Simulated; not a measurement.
# Cd4P6Cl2, revPBE: a self-consistent calculation at fixed positions

Program: an electronic-structure code (development build), plane waves with its own PAW datasets. The cell is a slab in vacuum. It was generated, and needn't be a real material.

## Input

Lengths are in Å, energies in eV and positions fractional. Keys for the starting density, mixing and convergence are left out.

```yaml
crystal:
  lattice:
    - [6.090979, 0.0, 0.0]
    - [-0.467461, -6.032708, 0.0]
    - [0.0, 0.0, 23.28004466]
  atoms:
    - { symbol: Cd, position: [0.915287, 0.232571, 0.46873155] }
    - { symbol: Cd, position: [0.273125, 0.034568, 0.63380317] }
    - { symbol: Cd, position: [0.409398, 0.713047, 0.4446043] }
    - { symbol: Cd, position: [0.76013, 0.510584, 0.60342249] }
    - { symbol: P, position: [0.088566, 0.180052, 0.36511958] }
    - { symbol: P, position: [0.261339, 0.198891, 0.53026263] }
    - { symbol: P, position: [0.512441, 0.097503, 0.45898754] }
    - { symbol: P, position: [0.171499, 0.608915, 0.6195611] }
    - { symbol: P, position: [0.425763, 0.535157, 0.54937503] }
    - { symbol: P, position: [0.442056, 0.351669, 0.37766006] }
    - { symbol: Cl, position: [0.960346, 0.68134, 0.47051128] }
    - { symbol: Cl, position: [0.738941, 0.09546, 0.63488043] }
kpoints:
  mp_grid: { grid: [3, 3, 1], shift: [0.5, 0.0, 0.0] }
magnetization:
  spin_polarized: false
scf:
  occupations: { method: fermi_dirac }
  lower_state_search: "off"
hamiltonian:
  pseudopotentials: { kind: paw }
  xc: revpbe
efield:
  axis: 3
  dipole_correction: true
basis:
  ecutwfc: 420
```

## Result

- Free energy: -39754.1166 eV per cell, -3312.8431 eV per atom (its zero depends on the PAW datasets)
- Energy extrapolated to zero smearing: -39754.0091 eV per cell
- Valence electrons: 124
- k-points at the start of the run: 5
- Spin: not polarised

Electrons near each atom are the smooth valence density's integral over a sphere (radii in Å: Cd 1.40, P 1.39, Cl 1.28). The spheres may overlap, only waves up to 11 Å⁻¹ are summed, and the values aren't ionic charges.

| Atom | Electrons |
|---|---|
| Cd 1 | 18.74 |
| Cd 2 | 18.58 |
| Cd 3 | 18.74 |
| Cd 4 | 18.74 |
| P 5 | 4.10 |
| P 6 | 4.56 |
| P 7 | 4.51 |
| P 8 | 4.36 |
| P 9 | 4.64 |
| P 10 | 4.23 |
| Cl 11 | 6.19 |
| Cl 12 | 6.18 |

Long-wave Fourier components of the smooth valence density, as its integral over the cell times exp(-iG·r), in electrons:

| h k l | d, Å | Re | Im |
|---|---|---|---|
| 0 0 1 | 23.280 | -103 | 17.5 |
| 0 0 2 | 11.640 | 53.3 | -19.8 |
| 0 0 3 | 7.760 | -3.09 | 2.48 |
| 1 0 0 | 6.073 | -1.66 | -5.14 |
| 0 1 0 | 6.033 | -3.19 | -10.1 |
| 1 0 1 | 5.876 | -1.41 | 2.98 |
| 1 0 -1 | 5.876 | 2.77 | 1.65 |
| 0 1 1 | 5.840 | 7.25 | 11.0 |
| 0 1 -1 | 5.840 | 4.22 | 3.21 |
| 0 0 4 | 5.820 | -23.3 | 25.9 |
| 1 0 2 | 5.384 | 6.88 | 1.94 |
| 1 0 -2 | 5.384 | -2.85 | 5.23 |
| 0 1 2 | 5.356 | -13.5 | -3.11 |
| 0 1 -2 | 5.356 | -7.06 | 1.42 |

This state isn't known to be the ground state.
